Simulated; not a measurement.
# KAs, PBE0 with spin-orbit coupling: a self-consistent calculation at fixed positions

Program: an electronic-structure code (development build), plane waves with its own PAW datasets. The cell is a known structure type with other elements put in, at an estimated volume. It was generated, and needn't be a real material.

## Input

Lengths are in Å, energies in eV and positions fractional. Keys for the starting density, mixing and convergence are left out.

```yaml
crystal:
  lattice:
    - [0.0, 2.884233, 2.884233]
    - [2.884233, 0.0, 2.884233]
    - [2.884233, 2.884233, 0.0]
  atoms:
    - { symbol: K, position: [0.0, 0.0, 0.0] }
    - { symbol: As, position: [0.5, 0.5, 0.5] }
kpoints:
  mp_grid: { grid: [3, 3, 3], shift: [0, 0, 0] }
magnetization:
  noncollinear: true
  spin_orbit: true
scf:
  occupations: { method: cold, width: 0.2418 }
hamiltonian:
  pseudopotentials: { kind: paw_fr }
  xc: pbe0
basis:
  ecutwfc: 420
```

## Result

The hybrid ran on the mesh above. Its free energy and density were then corrected to a 5×5×5 mesh, by adding the change that a PBE run showed between the two meshes.

- Free energy: -6392.7442 eV per cell, -3196.3721 eV per atom (its zero depends on the PAW datasets)
- Valence electrons: 24
- k-points at the start of the run: 4
- Spin: spinor wavefunctions, with every site's spin moment under 0.01 μB

Electrons near each atom are the smooth valence density's integral over a sphere (radii in Å: K 1.40, As 1.40). The spheres may overlap, only waves up to 11 Å⁻¹ are summed, and the values aren't ionic charges.

| Atom | Electrons |
|---|---|
| K 1 | 8.07 |
| As 2 | 13.82 |

Long-wave Fourier components of the smooth valence density, as its integral over the cell times exp(-iG·r), in electrons:

| h k l | d, Å | Re | Im |
|---|---|---|---|
| 0 0 1 | 3.330 | -5.17 | 0.00 |
| 0 1 0 | 3.330 | -5.17 | 0.00 |
| 1 0 0 | 3.330 | -5.17 | 0.00 |
| 1 1 1 | 3.330 | -5.17 | 0.00 |
| 0 1 1 | 2.884 | 14.6 | 0.00 |
| 1 0 1 | 2.884 | 14.6 | 0.00 |
| 1 1 0 | 2.884 | 14.6 | 0.00 |
| 0 1 -1 | 2.039 | 10.4 | 0.00 |
| 1 0 -1 | 2.039 | 10.4 | 0.00 |
| 1 1 2 | 2.039 | 10.4 | 0.00 |
| 1 -1 0 | 2.039 | 10.4 | 0.00 |
| 1 2 1 | 2.039 | 10.4 | 0.00 |
| 2 1 1 | 2.039 | 10.4 | 0.00 |
| 0 1 2 | 1.739 | -3.96 | 0.00 |

This state isn't known to be the ground state.
